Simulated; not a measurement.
# GeCu2Se4Cd, r2SCAN: a self-consistent calculation at fixed positions

Program: an electronic-structure code (development build), plane waves with its own PAW datasets. The cell is strained, with displaced atoms. It was generated, and needn't be a real material.

## Input

Lengths are in Å, energies in eV and positions fractional. Keys for the starting density, mixing and convergence are left out.

```yaml
crystal:
  lattice:
    - [-0.041696, 5.921915, -0.049904]
    - [5.991854, -0.041696, -0.034199]
    - [3.00796, 2.988089, -5.723372]
  atoms:
    - { symbol: Ge, position: [0.580211, 0.531082, 0.990023] }
    - { symbol: Cu, position: [0.217269, 0.648186, 0.583321] }
    - { symbol: Cu, position: [0.777713, 0.239305, 0.481181] }
    - { symbol: Se, position: [0.401549, 0.390322, 0.765967] }
    - { symbol: Se, position: [0.59471, 0.141374, 0.256191] }
    - { symbol: Se, position: [0.860385, 0.909876, 0.711] }
    - { symbol: Se, position: [0.154922, 0.628313, 0.231875] }
    - { symbol: Cd, position: [0.974203, 0.964145, 0.020734] }
kpoints:
  mp_grid: { grid: [4, 4, 3], shift: [0.0, 0.5, 0.5] }
magnetization:
  spin_polarized: false
scf:
  occupations: { method: fermi_dirac, width: 0.0382 }
  lower_state_search: "off"
hamiltonian:
  pseudopotentials: { kind: paw }
  xc: r2scan
basis:
  ecutwfc: 500
```

## Result

- Free energy: -47747.6755 eV per cell, -5968.4594 eV per atom (its zero depends on the PAW datasets)
- Energy extrapolated to zero smearing: -47747.6755 eV per cell
- Valence electrons: 136
- k-points at the start of the run: 24
- Spin: not polarised

Electrons near each atom are the smooth valence density's integral over a sphere (radii in Å: Ge 1.40, Cu 1.40, Se 1.40, Cd 1.40). The spheres may overlap, only waves up to 11 Å⁻¹ are summed, and the values aren't ionic charges.

| Atom | Electrons |
|---|---|
| Ge 1 | 12.98 |
| Cu 2 | 18.39 |
| Cu 3 | 18.52 |
| Se 4 | 15.10 |
| Se 5 | 15.06 |
| Se 6 | 15.27 |
| Se 7 | 15.04 |
| Cd 8 | 18.68 |

Long-wave Fourier components of the smooth valence density, as its integral over the cell times exp(-iG·r), in electrons:

| h k l | d, Å | Re | Im |
|---|---|---|---|
| 0 0 1 | 5.680 | -3.79 | 4.76 |
| 0 1 1 | 5.325 | -0.52 | 3.37 |
| 1 0 1 | 5.287 | 2.84 | 0.78 |
| 0 1 0 | 5.274 | -4.01 | 0.60 |
| 1 0 0 | 5.214 | 6.79 | 7.44 |
| 1 -1 0 | 4.241 | -4.21 | 7.91 |
| 1 1 1 | 4.182 | -6.77 | -5.42 |
| 1 -1 1 | 3.405 | 41.6 | 25.0 |
| 1 1 2 | 3.401 | 52.3 | -49.7 |
| 1 -1 -1 | 3.392 | 55.2 | -52.5 |
| 1 1 0 | 3.336 | 52.1 | 54.4 |
| 0 1 2 | 3.218 | 22.0 | -1.78 |
| 1 0 2 | 3.215 | 1.26 | 1.45 |
| 0 1 -1 | 3.184 | 13.3 | 14.2 |

This state isn't known to be the ground state.
